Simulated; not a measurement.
# SC4Ni, PBE0: a self-consistent calculation at fixed positions

Program: an electronic-structure code (development build), plane waves with its own PAW datasets. The cell is a known structure type with other elements put in, at an estimated volume. It was generated, and needn't be a real material.

## Input

Lengths are in Å, energies in eV and positions fractional. Keys for the starting density, mixing and convergence are left out.

```yaml
crystal:
  lattice:
    - [0.0, 3.45121744, 3.45121744]
    - [3.45121744, 0.0, 3.45121744]
    - [3.45121744, 3.45121744, 0.0]
  atoms:
    - { symbol: S, position: [0.0, 0.0, 0.0] }
    - { symbol: C, position: [0.88, 0.88, 0.88] }
    - { symbol: C, position: [0.88, 0.88, 0.36] }
    - { symbol: C, position: [0.36, 0.88, 0.88] }
    - { symbol: C, position: [0.88, 0.36, 0.88] }
    - { symbol: Ni, position: [0.75, 0.75, 0.75], spin: 2.0 }
kpoints:
  mp_grid: { grid: [3, 3, 3], shift: [0, 0, 0] }
magnetization:
  spin_polarized: true
scf:
  occupations: { method: fermi_dirac }
hamiltonian:
  pseudopotentials: { kind: paw }
  xc: pbe0
basis:
  ecutwfc: 420
```

## Result

The hybrid ran on the mesh above. Its free energy and density were then corrected to a 5×5×5 mesh, by adding the change that a PBE run showed between the two meshes.

- Free energy: -7720.5659 eV per cell, -1286.7610 eV per atom (its zero depends on the PAW datasets)
- Valence electrons: 40
- k-points at the start of the run: 4
- Spin: collinear
- Total spin moment of the cell: about -0.2 μB

Electrons near each atom are the smooth valence density's integral over a sphere (radii in Å: S 1.32, C 1.06, Ni 1.38). The spheres may overlap, only waves up to 11 Å⁻¹ are summed, and the values aren't ionic charges. The spin moments are the program's own, from other spheres that don't overlap.

| Atom | Electrons | Spin moment, μB |
|---|---|---|
| S 1 | 9.41 | -0.01 |
| C 2 | 4.74 | -0.02 |
| C 3 | 4.74 | -0.02 |
| C 4 | 4.74 | -0.02 |
| C 5 | 4.74 | -0.02 |
| Ni 6 | 20.93 | -0.01 |

Long-wave Fourier components of the smooth valence density, as its integral over the cell times exp(-iG·r), in electrons:

| h k l | d, Å | Re | Im |
|---|---|---|---|
| 0 0 1 | 3.985 | 8.17 | 18.8 |
| 0 1 0 | 3.985 | 8.17 | 18.8 |
| 1 0 0 | 3.985 | 8.17 | 18.8 |
| 1 1 1 | 3.985 | 8.17 | -18.8 |
| 0 1 1 | 3.451 | -10.5 | 0.00 |
| 1 0 1 | 3.451 | -10.5 | 0.00 |
| 1 1 0 | 3.451 | -10.5 | 0.00 |
| 0 1 -1 | 2.440 | 13.7 | 0.00 |
| 1 0 -1 | 2.440 | 13.7 | 0.00 |
| 1 1 2 | 2.440 | 13.7 | 0.00 |
| 1 2 1 | 2.440 | 13.7 | 0.00 |
| 1 -1 0 | 2.440 | 13.7 | 0.00 |
| 2 1 1 | 2.440 | 13.7 | 0.00 |
| 0 1 2 | 2.081 | -0.73 | -8.73 |

A later search on this cell and these settings reached a state 1.7 meV per atom lower, so the state above isn't the ground state.
